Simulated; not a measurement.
# Cr6Ga2, PBE: a self-consistent calculation at fixed positions

Program: an electronic-structure code (development build), plane waves with its own PAW datasets. The cell matches entry 1524415 of the Crystallography Open Database, at 1.039 times its volume per atom.

## Input

Lengths are in Å, energies in eV and positions fractional. Keys for the starting density, mixing and convergence are left out.

```yaml
crystal:
  lattice:
    - [4.711836, 0.0, 0.0]
    - [0.0, 4.711836, 0.0]
    - [0.0, 0.0, 4.711836]
  atoms:
    - { symbol: Cr, position: [0.25, 0.0, 0.5] }
    - { symbol: Cr, position: [0.5, 0.75, 0.0] }
    - { symbol: Cr, position: [0.75, 0.0, 0.5] }
    - { symbol: Cr, position: [0.5, 0.25, 0.0] }
    - { symbol: Cr, position: [0.0, 0.5, 0.75] }
    - { symbol: Cr, position: [0.0, 0.5, 0.25] }
    - { symbol: Ga, position: [0.0, 0.0, 0.0] }
    - { symbol: Ga, position: [0.5, 0.5, 0.5] }
kpoints:
  mp_grid: { grid: [4, 4, 4], shift: [0.5, 0.5, 0.5] }
magnetization:
  spin_polarized: false
scf:
  occupations: { method: fermi_dirac }
  lower_state_search: "off"
hamiltonian:
  pseudopotentials: { kind: paw }
  xc: pbe
basis:
  ecutwfc: 420
```

## Result

- Free energy: -27832.5717 eV per cell, -3479.0715 eV per atom (its zero depends on the PAW datasets)
- Energy extrapolated to zero smearing: -27832.4672 eV per cell
- Valence electrons: 110
- k-points at the start of the run: 4
- Spin: not polarised

Electrons near each atom are the smooth valence density's integral over a sphere (radii in Å: Cr 1.40, Ga 1.40). The spheres may overlap, only waves up to 11 Å⁻¹ are summed, and the values aren't ionic charges.

| Atom | Electrons |
|---|---|
| Cr 1 | 13.64 |
| Cr 2 | 13.64 |
| Cr 3 | 13.64 |
| Cr 4 | 13.64 |
| Cr 5 | 13.64 |
| Cr 6 | 13.64 |
| Ga 7 | 12.60 |
| Ga 8 | 12.60 |

Long-wave Fourier components of the smooth valence density, as its integral over the cell times exp(-iG·r), in electrons:

| h k l | d, Å | Re | Im |
|---|---|---|---|
| 0 1 1 | 3.332 | -0.84 | 0.00 |
| 0 1 -1 | 3.332 | -0.84 | 0.00 |
| 1 0 1 | 3.332 | -0.84 | 0.00 |
| 1 0 -1 | 3.332 | -0.84 | 0.00 |
| 1 1 0 | 3.332 | -0.84 | 0.00 |
| 1 -1 0 | 3.332 | -0.84 | 0.00 |
| 0 0 2 | 2.356 | 31.1 | 0.00 |
| 0 2 0 | 2.356 | 31.1 | 0.00 |
| 2 0 0 | 2.356 | 31.1 | 0.00 |
| 0 1 2 | 2.107 | 27.6 | 0.00 |
| 0 1 -2 | 2.107 | 27.6 | 0.00 |
| 0 2 1 | 2.107 | -27.6 | 0.00 |
| 0 2 -1 | 2.107 | -27.6 | 0.00 |
| 1 0 2 | 2.107 | -27.6 | 0.00 |

This state isn't known to be the ground state.
